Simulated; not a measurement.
# IO4Sr2Bi2, PBE: a self-consistent calculation at fixed positions

Program: an electronic-structure code (development build), plane waves with its own PAW datasets. The cell is a crystal's, with a point defect. It was generated, and needn't be a real material.

## Input

Lengths are in Å, energies in eV and positions fractional. Keys for the starting density, mixing and convergence are left out.

```yaml
crystal:
  lattice:
    - [5.8195, -0.029613, 0.089676]
    - [2.943875, -6.744783, 0.124804]
    - [-0.087599, 0.067785, -5.969879]
  atoms:
    - { symbol: I, position: [0.224895, 0.485467, 0.266893] }
    - { symbol: O, position: [0.267413, 0.995618, 0.013083] }
    - { symbol: O, position: [0.786691, 0.977743, 0.543394] }
    - { symbol: O, position: [0.776461, 0.992418, 0.973574] }
    - { symbol: O, position: [0.172236, 0.029515, 0.496841] }
    - { symbol: Sr, position: [0.381002, 0.167648, 0.760345] }
    - { symbol: Sr, position: [0.664442, 0.77994, 0.238742] }
    - { symbol: Bi, position: [0.081319, 0.855072, 0.757895] }
    - { symbol: Bi, position: [0.942699, 0.144431, 0.291806] }
kpoints:
  mp_grid: { grid: [4, 3, 3], shift: [0.5, 0.5, 0.5] }
magnetization:
  spin_polarized: false
scf:
  occupations: { method: fermi_dirac }
  lower_state_search: "off"
hamiltonian:
  pseudopotentials: { kind: paw }
  xc: pbe
basis:
  ecutwfc: 420
```

## Result

- Free energy: -41666.3325 eV per cell, -4629.5925 eV per atom (its zero depends on the PAW datasets)
- Energy extrapolated to zero smearing: -41666.2694 eV per cell
- Valence electrons: 91
- k-points at the start of the run: 18
- Spin: not polarised

Electrons near each atom are the smooth valence density's integral over a sphere (radii in Å: I 1.40, O 0.95, Sr 1.40, Bi 1.40). The spheres may overlap, only waves up to 11 Å⁻¹ are summed, and the values aren't ionic charges.

| Atom | Electrons |
|---|---|
| I 1 | 15.14 |
| O 2 | 5.63 |
| O 3 | 5.70 |
| O 4 | 5.64 |
| O 5 | 5.95 |
| Sr 6 | 8.15 |
| Sr 7 | 8.02 |
| Bi 8 | 12.99 |
| Bi 9 | 13.32 |

Long-wave Fourier components of the smooth valence density, as its integral over the cell times exp(-iG·r), in electrons:

| h k l | d, Å | Re | Im |
|---|---|---|---|
| 0 1 0 | 6.728 | 29.2 | -0.26 |
| 0 0 1 | 5.967 | -2.86 | -12.3 |
| 1 1 0 | 5.359 | 5.71 | 12.2 |
| 1 0 0 | 5.321 | 18.4 | -13.8 |
| 0 1 -1 | 4.516 | 6.70 | -13.7 |
| 0 1 1 | 4.414 | -5.25 | 20.5 |
| 1 1 -1 | 4.062 | -0.40 | -4.04 |
| 1 0 -1 | 4.008 | -8.86 | 3.07 |
| 1 0 1 | 3.936 | -3.20 | -3.40 |
| 1 1 1 | 3.916 | -7.51 | 4.13 |
| 1 2 0 | 3.569 | 7.19 | -11.1 |
| 1 -1 0 | 3.536 | 13.6 | 10.1 |
| 0 2 0 | 3.364 | 17.8 | -0.34 |
| 1 2 -1 | 3.114 | 36.9 | 7.61 |

This state isn't known to be the ground state.
